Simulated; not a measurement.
# Cu2Si2Tb2, a composed functional: a self-consistent calculation at fixed positions

Program: an electronic-structure code (development build), plane waves with its own PAW datasets. The cell is a known structure type with other elements put in, at an estimated volume. It was generated, and needn't be a real material.

## Input

Lengths are in Å, energies in eV and positions fractional. Keys for the starting density, mixing and convergence are left out.

```yaml
crystal:
  lattice:
    - [2.071947, 3.588717, 0.0]
    - [-2.071947, 3.588717, 0.0]
    - [0.0, 0.0, 8.299348]
  atoms:
    - { symbol: Cu, position: [0.3333, 0.3334, 0.25] }
    - { symbol: Cu, position: [0.6666, 0.6667, 0.75] }
    - { symbol: Si, position: [0.3333, 0.3334, 0.75] }
    - { symbol: Si, position: [0.6666, 0.6667, 0.25] }
    - { symbol: Tb, position: [0.0, 0.0, 0.0] }
    - { symbol: Tb, position: [0.0, 0.0, 0.5] }
kpoints:
  mp_grid: { grid: [3, 3, 1], shift: [0, 0, 0] }
magnetization:
  spin_polarized: false
scf:
  occupations: { method: fermi_dirac }
hamiltonian:
  pseudopotentials: { kind: paw }
  xc:
    exchange: pbe
    correlation: pbe
    exx: { coeff: 0.318, omega: 0.303 }
basis:
  ecutwfc: 420
```

## Result

The hybrid ran on the mesh above. Its free energy and density were then corrected to a 5×5×2 mesh, by adding the change that a PBE run showed between the two meshes.

- Free energy: -34401.9775 eV per cell, -5733.6629 eV per atom (its zero depends on the PAW datasets)
- Valence electrons: 84
- k-points at the start of the run: 4
- Spin: not polarised

Electrons near each atom are the smooth valence density's integral over a sphere (radii in Å: Cu 1.40, Si 1.40, Tb 1.40). The spheres may overlap, only waves up to 11 Å⁻¹ are summed, and the values aren't ionic charges.

| Atom | Electrons |
|---|---|
| Cu 1 | 18.77 |
| Cu 2 | 18.77 |
| Si 3 | 3.40 |
| Si 4 | 3.40 |
| Tb 5 | 16.64 |
| Tb 6 | 16.64 |

Long-wave Fourier components of the smooth valence density, as its integral over the cell times exp(-iG·r), in electrons:

| h k l | d, Å | Re | Im |
|---|---|---|---|
| 0 0 2 | 4.150 | -9.08 | 0.00 |
| 0 1 0 | 3.589 | 8.48 | 0.01 |
| 1 0 0 | 3.589 | 8.48 | -0.01 |
| 1 1 0 | 3.589 | 8.49 | 0.00 |
| 0 1 1 | 3.294 | -23.9 | 0.01 |
| 0 1 -1 | 3.294 | 23.9 | -0.01 |
| 1 0 1 | 3.294 | -23.9 | -0.01 |
| 1 0 -1 | 3.294 | 23.9 | 0.01 |
| 1 1 1 | 3.294 | 23.9 | 0.00 |
| 1 1 -1 | 3.294 | -23.9 | 0.00 |
| 0 1 2 | 2.714 | 35.7 | 0.00 |
| 0 1 -2 | 2.714 | 35.7 | 0.00 |
| 1 0 2 | 2.714 | 35.7 | 0.00 |
| 1 0 -2 | 2.714 | 35.7 | 0.00 |

A later search on this cell and these settings reached a lower state, so the state above isn't the ground state.
